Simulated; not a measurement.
# O4Ga2H2, B3LYP: a self-consistent calculation at fixed positions

Program: an electronic-structure code (development build), plane waves with its own PAW datasets. The cell is a known structure type with other elements put in, then strained and with its atoms displaced. It was generated, and needn't be a real material.

## Input

Lengths are in Å, energies in eV and positions fractional. Keys for the starting density, mixing and convergence are left out.

```yaml
crystal:
  lattice:
    - [5.564345, 0.033406, -0.044398]
    - [0.020374, 3.311903, -0.049205]
    - [-1.368294, -0.063422, 3.754797]
  atoms:
    - { symbol: O, position: [0.556053, 0.752822, 0.7429] }
    - { symbol: O, position: [0.424259, 0.260365, 0.220215] }
    - { symbol: Ga, position: [0.210845, 0.754344, 0.336971] }
    - { symbol: Ga, position: [0.796083, 0.252541, 0.657727] }
    - { symbol: O, position: [0.057966, 0.762423, 0.766792] }
    - { symbol: O, position: [0.949867, 0.254919, 0.22689] }
    - { symbol: H, position: [0.592313, 0.745193, 0.990713] }
    - { symbol: H, position: [0.401266, 0.267202, 0.998676] }
kpoints:
  mp_grid: { grid: [2, 4, 3], shift: [0, 0, 0] }
magnetization:
  spin_polarized: false
scf:
  occupations: { method: fermi_dirac }
hamiltonian:
  pseudopotentials: { kind: paw }
  xc: b3lyp
basis:
  ecutwfc: 420
```

## Result

The hybrid ran on the mesh above. Its free energy and density were then corrected to a 4×5×5 mesh, by adding the change that a BLYP run showed between the two meshes.

- Free energy: -9892.5731 eV per cell, -1236.5716 eV per atom (its zero depends on the PAW datasets)
- Valence electrons: 52
- k-points at the start of the run: 14
- Spin: not polarised

Electrons near each atom are the smooth valence density's integral over a sphere (radii in Å: O 0.95, Ga 1.40, H 0.66). The spheres may overlap, only waves up to 11 Å⁻¹ are summed, and the values aren't ionic charges.

| Atom | Electrons |
|---|---|
| O 1 | 5.93 |
| O 2 | 6.02 |
| Ga 3 | 12.05 |
| Ga 4 | 11.90 |
| O 5 | 5.69 |
| O 6 | 5.69 |
| H 7 | 1.12 |
| H 8 | 1.43 |

Long-wave Fourier components of the smooth valence density, as the integral over the cell of the density times exp(-iG·r), in electrons:

| h k l | d, Å | Re | Im |
|---|---|---|---|
| 1 0 0 | 5.213 | 5.11 | -1.05 |
| 0 0 1 | 3.743 | -7.29 | -0.05 |
| 1 0 -1 | 3.718 | 13.5 | -0.62 |
| 0 1 0 | 3.311 | 0.02 | -0.03 |
| 1 1 0 | 2.796 | 16.0 | -0.99 |
| 1 -1 0 | 2.793 | -15.1 | 0.29 |
| 1 0 1 | 2.635 | -17.0 | -0.65 |
| 2 0 -1 | 2.609 | 5.10 | -0.61 |
| 2 0 0 | 2.606 | -2.07 | 1.04 |
| 0 1 -1 | 2.517 | 1.99 | -1.34 |
| 1 1 -1 | 2.510 | -12.3 | 0.72 |
| 0 1 1 | 2.444 | -2.03 | -0.40 |
| 1 -1 -1 | 2.436 | 12.1 | -0.36 |
| 1 -1 1 | 2.082 | 4.73 | -0.86 |

This state isn't known to be the ground state.
